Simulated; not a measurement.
# Fe2F4, PBE: a self-consistent calculation at fixed positions

Program: an electronic-structure code (development build), plane waves with its own PAW datasets. The cell is a known structure type with other elements put in, at an estimated volume. It was generated, and needn't be a real material.

## Input

Lengths are in Å, energies in eV and positions fractional. Keys for the starting density, mixing and convergence are left out.

```yaml
crystal:
  lattice:
    - [4.88584215, 0.0, 0.0]
    - [0.0, 4.88584215, 0.0]
    - [0.0, 0.0, 3.21171653]
  atoms:
    - { symbol: Fe, position: [0.0, 0.0, 0.0], spin: 4.0 }
    - { symbol: Fe, position: [0.5, 0.5, 0.5], spin: -4.0 }
    - { symbol: F, position: [0.304, 0.304, 0.0] }
    - { symbol: F, position: [0.696, 0.696, 0.0] }
    - { symbol: F, position: [0.804, 0.196, 0.5] }
    - { symbol: F, position: [0.196, 0.804, 0.5] }
kpoints:
  mp_grid: { grid: [4, 4, 6], shift: [0.5, 0.5, 0.0] }
magnetization:
  spin_polarized: true
scf:
  occupations: { method: fermi_dirac, width: 0.0676 }
hamiltonian:
  pseudopotentials: { kind: paw }
  xc: pbe
basis:
  ecutwfc: 420
```

## Result

- Free energy: -12194.7034 eV per cell, -2032.4506 eV per atom (its zero depends on the PAW datasets)
- Energy extrapolated to zero smearing: -12194.6362 eV per cell
- Valence electrons: 60
- k-points at the start of the run: 24
- Spin: collinear
- Total spin moment of the cell: about 0.0 μB

Electrons near each atom are the smooth valence density's integral over a sphere (radii in Å: Fe 1.40, F 0.96). The spheres may overlap, only waves up to 11 Å⁻¹ are summed, and the values aren't ionic charges. The spin moments are the program's own, from other spheres that don't overlap.

| Atom | Electrons | Spin moment, μB |
|---|---|---|
| Fe 1 | 15.24 | 3.40 |
| Fe 2 | 15.24 | -3.40 |
| F 3 | 6.72 | -0.03 |
| F 4 | 6.72 | -0.03 |
| F 5 | 6.72 | 0.03 |
| F 6 | 6.72 | 0.03 |

Long-wave Fourier components of the smooth valence density, as its integral over the cell times exp(-iG·r), in electrons:

| h k l | d, Å | Re | Im |
|---|---|---|---|
| 1 1 0 | 3.455 | 26.7 | 0.00 |
| 1 -1 0 | 3.455 | 26.7 | 0.00 |
| 0 1 1 | 2.684 | 14.4 | 0.00 |
| 0 1 -1 | 2.684 | 14.4 | 0.00 |
| 1 0 1 | 2.684 | 14.4 | 0.00 |
| 1 0 -1 | 2.684 | 14.4 | 0.00 |
| 0 2 0 | 2.443 | 5.09 | 0.00 |
| 2 0 0 | 2.443 | 5.09 | 0.00 |
| 1 1 1 | 2.352 | -16.5 | 0.00 |
| 1 1 -1 | 2.352 | -16.5 | 0.00 |
| 1 -1 1 | 2.352 | 16.5 | 0.00 |
| 1 -1 -1 | 2.352 | 16.5 | 0.00 |
| 1 2 0 | 2.185 | 10.4 | 0.00 |
| 1 -2 0 | 2.185 | -10.4 | 0.00 |

This state isn't known to be the ground state.
